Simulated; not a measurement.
# Se8Cr5K, PBE: a self-consistent calculation at fixed positions

Program: an electronic-structure code (development build), plane waves with its own PAW datasets. The cell is a known structure type with other elements put in, then strained and with its atoms displaced. It was generated, and needn't be a real material.

## Input

Lengths are in Å, energies in eV and positions fractional. Keys for the starting density, mixing and convergence are left out.

```yaml
crystal:
  lattice:
    - [-0.00347, 3.582082, -0.003729]
    - [9.309363, -1.8, 0.015621]
    - [2.314675, 0.006743, -8.582119]
  atoms:
    - { symbol: Se, position: [0.991226, 0.169648, 0.149016] }
    - { symbol: Se, position: [0.912061, 0.806827, 0.813321] }
    - { symbol: Se, position: [0.236787, 0.46834, 0.841057] }
    - { symbol: Se, position: [0.777091, 0.50452, 0.177532] }
    - { symbol: Cr, position: [0.921995, 0.99191, 0.017924] }
    - { symbol: Cr, position: [0.333347, 0.669541, 0.984802] }
    - { symbol: Cr, position: [0.644534, 0.318908, 0.003861] }
    - { symbol: Cr, position: [0.268766, 0.579152, 0.335868] }
    - { symbol: Cr, position: [0.722282, 0.415733, 0.662251] }
    - { symbol: Se, position: [0.555276, 0.163606, 0.833123] }
    - { symbol: Se, position: [0.427228, 0.836943, 0.174253] }
    - { symbol: Se, position: [0.151083, 0.355646, 0.492258] }
    - { symbol: Se, position: [0.805471, 0.667785, 0.490937] }
    - { symbol: K, position: [0.458684, 0.985596, 0.523982] }
kpoints:
  mp_grid: { grid: [5, 2, 2], shift: [0.5, 0.5, 0.5] }
magnetization:
  spin_polarized: false
scf:
  occupations: { method: fermi_dirac }
  lower_state_search: "off"
hamiltonian:
  pseudopotentials: { kind: paw }
  xc: pbe
basis:
  ecutwfc: 420
```

## Result

- Free energy: -62182.1797 eV per cell, -4441.5843 eV per atom (its zero depends on the PAW datasets)
- Energy extrapolated to zero smearing: -62181.8013 eV per cell
- Valence electrons: 207
- k-points at the start of the run: 10
- Spin: not polarised

Electrons near each atom are the smooth valence density's integral over a sphere (radii in Å: Se 1.40, Cr 1.40, K 1.40). The spheres may overlap, only waves up to 11 Å⁻¹ are summed, and the values aren't ionic charges.

| Atom | Electrons |
|---|---|
| Se 1 | 15.30 |
| Se 2 | 15.04 |
| Se 3 | 15.22 |
| Se 4 | 15.15 |
| Cr 5 | 13.47 |
| Cr 6 | 13.31 |
| Cr 7 | 13.72 |
| Cr 8 | 13.78 |
| Cr 9 | 13.55 |
| Se 10 | 15.15 |
| Se 11 | 15.19 |
| Se 12 | 15.25 |
| Se 13 | 15.08 |
| K 14 | 7.82 |

Long-wave Fourier components of the smooth valence density, as its integral over the cell times exp(-iG·r), in electrons:

| h k l | d, Å | Re | Im |
|---|---|---|---|
| 0 1 0 | 8.990 | -32.3 | 0.21 |
| 0 0 1 | 8.585 | 31.6 | -0.41 |
| 0 1 1 | 7.212 | 32.2 | -5.46 |
| 0 1 -1 | 5.534 | 9.23 | -5.66 |
| 0 2 0 | 4.495 | 2.14 | 5.12 |
| 0 2 1 | 4.489 | -23.3 | -9.89 |
| 0 1 2 | 4.335 | -7.99 | -14.2 |
| 0 0 2 | 4.293 | 14.4 | -1.14 |
| 0 2 -1 | 3.616 | 10.1 | 1.75 |
| 0 2 2 | 3.606 | 7.81 | -7.58 |
| 0 1 -2 | 3.534 | 11.7 | 6.42 |
| 1 -1 0 | 3.515 | -7.65 | 7.74 |
| 1 0 0 | 3.511 | 3.40 | 9.65 |
| 1 0 1 | 3.312 | -12.5 | 0.47 |

This state isn't known to be the ground state.
